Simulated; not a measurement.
# AgBiEu2, PBE: a self-consistent calculation at fixed positions

Program: an electronic-structure code (development build), plane waves with its own PAW datasets. The cell is a known structure type with other elements put in, at an estimated volume, with no exact symmetry. It was generated, and needn't be a real material.

## Input

Lengths are in Å, energies in eV and positions fractional. Keys for the starting density, mixing and convergence are left out.

```yaml
crystal:
  lattice:
    - [-0.011452, 3.93559, 3.936771]
    - [3.932458, -0.011002, 3.936321]
    - [3.917794, 3.920476, 0.003661]
  atoms:
    - { symbol: Ag, position: [0.727596, 0.884372, 0.652866] }
    - { symbol: Bi, position: [0.077143, 0.04524, 0.952964] }
    - { symbol: Eu, position: [0.541877, 0.507487, 0.44292], spin: 6.74, spin_axis: [0.90378, -0.12719, -0.40867] }
    - { symbol: Eu, position: [0.24986, 0.220923, 0.234371], spin: 6.74, spin_axis: [-0.10187, 0.55533, 0.82537] }
kpoints:
  mp_grid: { grid: [4, 4, 4], shift: [0.0, 0.0, 0.5] }
magnetization:
  noncollinear: true
  spin_orbit: false
scf:
  occupations: { method: fermi_dirac }
hamiltonian:
  pseudopotentials: { kind: paw }
  xc: pbe
basis:
  ecutwfc: 420
```

## Result

The moments were held by a constraint that the input above leaves out: spin_locking {"lock_directions": true}.

- Free energy: -37520.2678 eV per cell, -9380.0669 eV per atom (its zero depends on the PAW datasets)
- Energy extrapolated to zero smearing: -37520.2048 eV per cell
- Valence electrons: 68
- k-points at the start of the run: 32
- Spin: spinor wavefunctions
- Total spin moment of the cell: about (5.9, 3.1, 3.1) μB

Electrons near each atom are the smooth valence density's integral over a sphere (radii in Å: Ag 1.40, Bi 1.40, Eu 1.40). The spheres may overlap, only waves up to 11 Å⁻¹ are summed, and the values aren't ionic charges. The spin moments are the program's own, under a smooth weight round each atom that overlaps its neighbours', so an atom can show some of a neighbour's spin and they needn't add up to the total.

| Atom | Electrons | Spin moment (x, y, z), μB |
|---|---|---|
| Ag 1 | 18.02 | 0.02, 0.01, 0.00 |
| Bi 2 | 12.92 | 0.00, 0.00, 0.01 |
| Eu 3 | 14.87 | 5.86, -0.82, -2.64 |
| Eu 4 | 14.93 | -0.66, 3.59, 5.33 |

Long-wave Fourier components of the smooth valence density, as its integral over the cell times exp(-iG·r), in electrons:

| h k l | d, Å | Re | Im |
|---|---|---|---|
| 1 0 0 | 4.552 | -4.68 | 0.95 |
| 0 1 0 | 4.551 | 12.1 | -4.67 |
| 1 1 1 | 4.534 | -7.97 | -9.10 |
| 0 0 1 | 4.529 | -9.14 | -1.08 |
| 1 1 0 | 3.935 | -4.43 | -3.22 |
| 1 0 1 | 3.933 | -0.91 | -12.1 |
| 0 1 1 | 3.931 | -4.44 | 3.92 |
| 1 -1 0 | 2.790 | 31.5 | 4.91 |
| 2 1 1 | 2.783 | 33.6 | -4.73 |
| 1 2 1 | 2.782 | 29.3 | -10.4 |
| 0 1 -1 | 2.780 | 24.8 | -18.5 |
| 1 0 -1 | 2.780 | 32.2 | -16.7 |
| 1 1 2 | 2.771 | 34.0 | 11.5 |
| 2 0 1 | 2.377 | 4.17 | -1.10 |
